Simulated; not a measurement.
# As2Mn2Yb, a composed functional: a self-consistent calculation at fixed positions

Program: an electronic-structure code (development build), plane waves with its own PAW datasets. The cell is strained, with displaced atoms. It was generated, and needn't be a real material.

## Input

Lengths are in Å, energies in eV and positions fractional. Keys for the starting density, mixing and convergence are left out.

```yaml
crystal:
  lattice:
    - [1.971222, 3.54035, -0.083506]
    - [-2.064206, 3.594034, -0.077747]
    - [-0.009492, -0.153418, 7.060137]
  atoms:
    - { symbol: As, position: [0.30651, 0.368499, 0.260032] }
    - { symbol: As, position: [0.664809, 0.662014, 0.738977] }
    - { symbol: Mn, position: [0.314394, 0.317659, 0.615749] }
    - { symbol: Mn, position: [0.657895, 0.676475, 0.3809] }
    - { symbol: Yb, position: [0.008111, 0.969225, 0.999498] }
kpoints:
  mp_grid: { grid: [5, 5, 3], shift: [0.0, 0.5, 0.5] }
magnetization:
  spin_polarized: false
scf:
  occupations: { method: fermi_dirac, width: 0.0244 }
  lower_state_search: standard
hamiltonian:
  pseudopotentials: { kind: paw }
  xc: { exchange: r2scan, correlation: pbe }
basis:
  ecutwfc: 500
```

## Result

- Free energy: -31338.9108 eV per cell, -6267.7822 eV per atom (its zero depends on the PAW datasets)
- Energy extrapolated to zero smearing: -31338.9037 eV per cell
- Valence electrons: 84
- k-points at the start of the run: 38
- Spin: not polarised

Electrons near each atom are the smooth valence density's integral over a sphere (radii in Å: As 1.40, Mn 1.40, Yb 1.40). The spheres may overlap, only waves up to 11 Å⁻¹ are summed, and the values aren't ionic charges.

| Atom | Electrons |
|---|---|
| As 1 | 14.33 |
| As 2 | 14.32 |
| Mn 3 | 14.38 |
| Mn 4 | 14.40 |
| Yb 5 | 21.98 |

Long-wave Fourier components of the smooth valence density, as its integral over the cell times exp(-iG·r), in electrons:

| h k l | d, Å | Re | Im |
|---|---|---|---|
| 0 0 1 | 7.055 | -0.42 | -0.15 |
| 1 1 0 | 3.564 | -5.96 | 1.20 |
| 0 1 0 | 3.551 | -5.59 | 4.59 |
| 0 0 2 | 3.527 | -2.07 | 0.02 |
| 1 0 0 | 3.472 | -2.29 | -2.70 |
| 1 1 -1 | 3.239 | 20.1 | 4.57 |
| 0 1 -1 | 3.196 | 27.9 | 1.45 |
| 0 1 1 | 3.148 | 20.7 | 5.34 |
| 1 0 -1 | 3.146 | 30.8 | 0.35 |
| 1 1 1 | 3.126 | 33.4 | 2.13 |
| 1 0 1 | 3.085 | 18.6 | -0.53 |
| 1 1 -2 | 2.564 | 9.11 | 0.55 |
| 0 1 -2 | 2.527 | 39.0 | 1.78 |
| 1 0 -2 | 2.506 | 35.2 | 0.64 |

This state isn't known to be the ground state.
